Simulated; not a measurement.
# BaMn2O3, PBE: a self-consistent calculation at fixed positions

Program: an electronic-structure code (development build), plane waves with its own PAW datasets. The cell is disordered. It was generated, and needn't be a real material.

## Input

Lengths are in Å, energies in eV and positions fractional. Keys for the starting density, mixing and convergence are left out.

```yaml
crystal:
  lattice:
    - [4.987976, 0.32373, -0.478844]
    - [-0.159364, 4.449534, -0.663091]
    - [1.105987, -0.476187, 3.996748]
  atoms:
    - { symbol: Ba, position: [0.83589, 0.426774, 0.028719] }
    - { symbol: Mn, position: [0.358025, 0.704876, 0.806748] }
    - { symbol: Mn, position: [0.205153, 0.105146, 0.372906] }
    - { symbol: O, position: [0.325363, 0.533895, 0.293959] }
    - { symbol: O, position: [0.846103, 0.81554, 0.607387] }
    - { symbol: O, position: [0.69971, 0.071119, 0.429326] }
kpoints:
  mp_grid: { grid: [4, 4, 5], shift: [0.0, 0.5, 0.0] }
magnetization:
  spin_polarized: false
scf:
  occupations: { method: fermi_dirac }
  lower_state_search: "off"
hamiltonian:
  pseudopotentials: { kind: paw }
  xc: pbe
basis:
  ecutwfc: 420
```

## Result

- Free energy: -15442.2880 eV per cell, -2573.7147 eV per atom (its zero depends on the PAW datasets)
- Energy extrapolated to zero smearing: -15442.0974 eV per cell
- Valence electrons: 58
- k-points at the start of the run: 40
- Spin: not polarised

Electrons near each atom are the smooth valence density's integral over a sphere (radii in Å: Ba 1.40, Mn 1.40, O 0.95). The spheres may overlap, only waves up to 11 Å⁻¹ are summed, and the values aren't ionic charges.

| Atom | Electrons |
|---|---|
| Ba 1 | 7.50 |
| Mn 2 | 14.12 |
| Mn 3 | 14.11 |
| O 4 | 5.54 |
| O 5 | 5.44 |
| O 6 | 5.43 |

Long-wave Fourier components of the smooth valence density, as its integral over the cell times exp(-iG·r), in electrons:

| h k l | d, Å | Re | Im |
|---|---|---|---|
| 1 0 0 | 4.933 | -2.24 | -12.0 |
| 0 1 0 | 4.325 | 2.83 | 5.32 |
| 0 0 1 | 3.959 | -8.73 | -2.22 |
| 0 1 -1 | 3.425 | 2.92 | 9.51 |
| 1 1 0 | 3.408 | 6.92 | -6.50 |
| 1 0 1 | 3.406 | -6.03 | -2.67 |
| 1 -1 0 | 3.116 | 1.84 | 7.09 |
| 1 -1 1 | 2.935 | -17.9 | -5.94 |
| 1 0 -1 | 2.845 | 0.47 | 5.48 |
| 1 1 -1 | 2.706 | 6.79 | -11.9 |
| 0 1 1 | 2.588 | -26.3 | 0.47 |
| 1 1 1 | 2.475 | 4.82 | 2.43 |
| 2 0 0 | 2.466 | -17.3 | 10.3 |
| 2 0 1 | 2.289 | -3.45 | 12.1 |

This state isn't known to be the ground state.
